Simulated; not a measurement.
# Ca2Au2Bi2TaGa3, a composed functional: a self-consistent calculation at fixed positions

Program: an electronic-structure code (development build), plane waves with its own PAW datasets. The cell is a stack of two films. It was generated, and needn't be a real material.

## Input

Lengths are in Å, energies in eV and positions fractional. Keys for the starting density, mixing and convergence are left out.

```yaml
crystal:
  lattice:
    - [4.35874, 0.109171, -0.04143]
    - [2.066373, -4.491929, -0.083028]
    - [-0.113951, 0.165587, 12.105897]
  atoms:
    - { symbol: Ca, position: [0.676693, 0.941761, 0.085327] }
    - { symbol: Ca, position: [0.024689, 0.262335, 0.439592] }
    - { symbol: Au, position: [0.008379, 0.274401, 0.169924] }
    - { symbol: Au, position: [0.365137, 0.588419, 0.530507] }
    - { symbol: Bi, position: [0.356205, 0.598157, 0.264618] }
    - { symbol: Bi, position: [0.685226, 0.923751, 0.613884] }
    - { symbol: Ta, position: [0.344722, 0.214776, 0.819303] }
    - { symbol: Ga, position: [0.043535, 0.810088, 0.887426] }
    - { symbol: Ga, position: [0.6352, 0.640114, 0.752768] }
    - { symbol: Ga, position: [0.770693, 0.370456, 0.959018] }
kpoints:
  mp_grid: { grid: [5, 4, 2], shift: [0.5, 0.5, 0.0] }
magnetization:
  spin_polarized: false
scf:
  occupations: { method: fermi_dirac, width: 0.0362 }
  lower_state_search: "off"
hamiltonian:
  pseudopotentials: { kind: paw }
  xc: { exchange: r2scan, correlation: pbe }
basis:
  ecutwfc: 500
```

## Result

- Free energy: -76096.0707 eV per cell, -7609.6071 eV per atom (its zero depends on the PAW datasets)
- Energy extrapolated to zero smearing: -76096.0629 eV per cell
- Valence electrons: 140
- k-points at the start of the run: 20
- Spin: not polarised

Electrons near each atom are the smooth valence density's integral over a sphere (radii in Å: Ca 1.40, Au 1.40, Bi 1.40, Ta 1.40, Ga 1.40). The spheres may overlap, only waves up to 11 Å⁻¹ are summed, and the values aren't ionic charges.

| Atom | Electrons |
|---|---|
| Ca 1 | 8.52 |
| Ca 2 | 8.43 |
| Au 3 | 17.94 |
| Au 4 | 17.94 |
| Bi 5 | 12.87 |
| Bi 6 | 13.12 |
| Ta 7 | 10.95 |
| Ga 8 | 12.05 |
| Ga 9 | 12.34 |
| Ga 10 | 12.07 |

Long-wave Fourier components of the smooth valence density, as its integral over the cell times exp(-iG·r), in electrons:

| h k l | d, Å | Re | Im |
|---|---|---|---|
| 0 0 1 | 12.101 | 5.34 | 9.43 |
| 0 0 2 | 6.050 | -0.68 | -6.17 |
| 0 1 0 | 4.541 | -16.6 | 1.16 |
| 0 1 -1 | 4.291 | 25.4 | -20.9 |
| 0 1 1 | 4.213 | -9.55 | -6.90 |
| 0 0 3 | 4.034 | -28.2 | 17.6 |
| 1 0 0 | 4.005 | -2.21 | 3.07 |
| 1 1 0 | 3.851 | 9.30 | -9.36 |
| 1 0 -1 | 3.809 | 29.2 | 30.4 |
| 1 0 1 | 3.796 | 5.51 | -0.80 |
| 1 1 -1 | 3.702 | 5.23 | 3.02 |
| 0 1 -2 | 3.682 | 0.43 | 5.88 |
| 1 1 1 | 3.639 | -14.3 | -14.6 |
| 0 1 2 | 3.584 | 2.46 | -10.1 |

This state isn't known to be the ground state.
